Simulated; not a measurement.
# Re2Ti4O2Br2, r2SCAN: a self-consistent calculation at fixed positions

Program: an electronic-structure code (development build), plane waves with its own PAW datasets. The cell is a stack of two films. It was generated, and needn't be a real material.

## Input

Lengths are in Å, energies in eV and positions fractional. Keys for the starting density, mixing and convergence are left out.

```yaml
crystal:
  lattice:
    - [3.239747, 0.008901, -0.000659]
    - [0.009305, 3.438497, 0.008983]
    - [-0.003127, 0.040779, 15.733145]
  atoms:
    - { symbol: Re, position: [0.582124, 0.864993, 0.042987] }
    - { symbol: Re, position: [0.569165, 0.839819, 0.21165] }
    - { symbol: Ti, position: [0.058531, 0.355279, 0.126376] }
    - { symbol: Ti, position: [0.070204, 0.34925, 0.297348] }
    - { symbol: Ti, position: [0.072854, 0.966884, 0.732705] }
    - { symbol: Ti, position: [0.558531, 0.457033, 0.592449] }
    - { symbol: O, position: [0.545197, 0.976853, 0.628372] }
    - { symbol: O, position: [0.07442, 0.44438, 0.695399] }
    - { symbol: Br, position: [0.570177, 0.959938, 0.872185] }
    - { symbol: Br, position: [0.040847, 0.469562, 0.459067] }
kpoints:
  mp_grid: { grid: [6, 5, 2], shift: [0.5, 0.0, 0.0] }
magnetization:
  spin_polarized: false
scf:
  occupations: { method: fermi_dirac, width: 0.0361 }
  lower_state_search: "off"
hamiltonian:
  pseudopotentials: { kind: paw }
  xc: r2scan
basis:
  ecutwfc: 500
```

## Result

- Free energy: -38506.6256 eV per cell, -3850.6626 eV per atom (its zero depends on the PAW datasets)
- Energy extrapolated to zero smearing: -38506.6019 eV per cell
- Valence electrons: 104
- k-points at the start of the run: 30
- Spin: not polarised

Electrons near each atom are the smooth valence density's integral over a sphere (radii in Å: Re 1.40, Ti 1.40, O 0.95, Br 1.40). The spheres may overlap, only waves up to 11 Å⁻¹ are summed, and the values aren't ionic charges.

| Atom | Electrons |
|---|---|
| Re 1 | 13.54 |
| Re 2 | 13.76 |
| Ti 3 | 11.27 |
| Ti 4 | 10.93 |
| Ti 5 | 11.70 |
| Ti 6 | 11.79 |
| O 7 | 5.91 |
| O 8 | 5.91 |
| Br 9 | 6.17 |
| Br 10 | 6.23 |

Long-wave Fourier components of the smooth valence density, as its integral over the cell times exp(-iG·r), in electrons:

| h k l | d, Å | Re | Im |
|---|---|---|---|
| 0 0 1 | 15.733 | 3.42 | -6.65 |
| 0 0 2 | 7.867 | -15.6 | -30.8 |
| 0 0 3 | 5.244 | 6.72 | 0.74 |
| 0 0 4 | 3.933 | 1.16 | -2.50 |
| 0 1 0 | 3.438 | 1.86 | 0.87 |
| 0 1 1 | 3.363 | 12.9 | 16.1 |
| 0 1 -1 | 3.356 | 15.5 | 1.42 |
| 1 0 0 | 3.240 | -2.10 | 1.25 |
| 1 0 -1 | 3.173 | -5.66 | 4.74 |
| 1 0 1 | 3.173 | -2.81 | 2.52 |
| 0 1 2 | 3.157 | -3.46 | 4.36 |
| 0 0 5 | 3.147 | -4.10 | -8.41 |
| 0 1 -2 | 3.145 | -7.04 | 0.63 |
| 1 0 -2 | 2.996 | -18.0 | -1.37 |

This state isn't known to be the ground state.
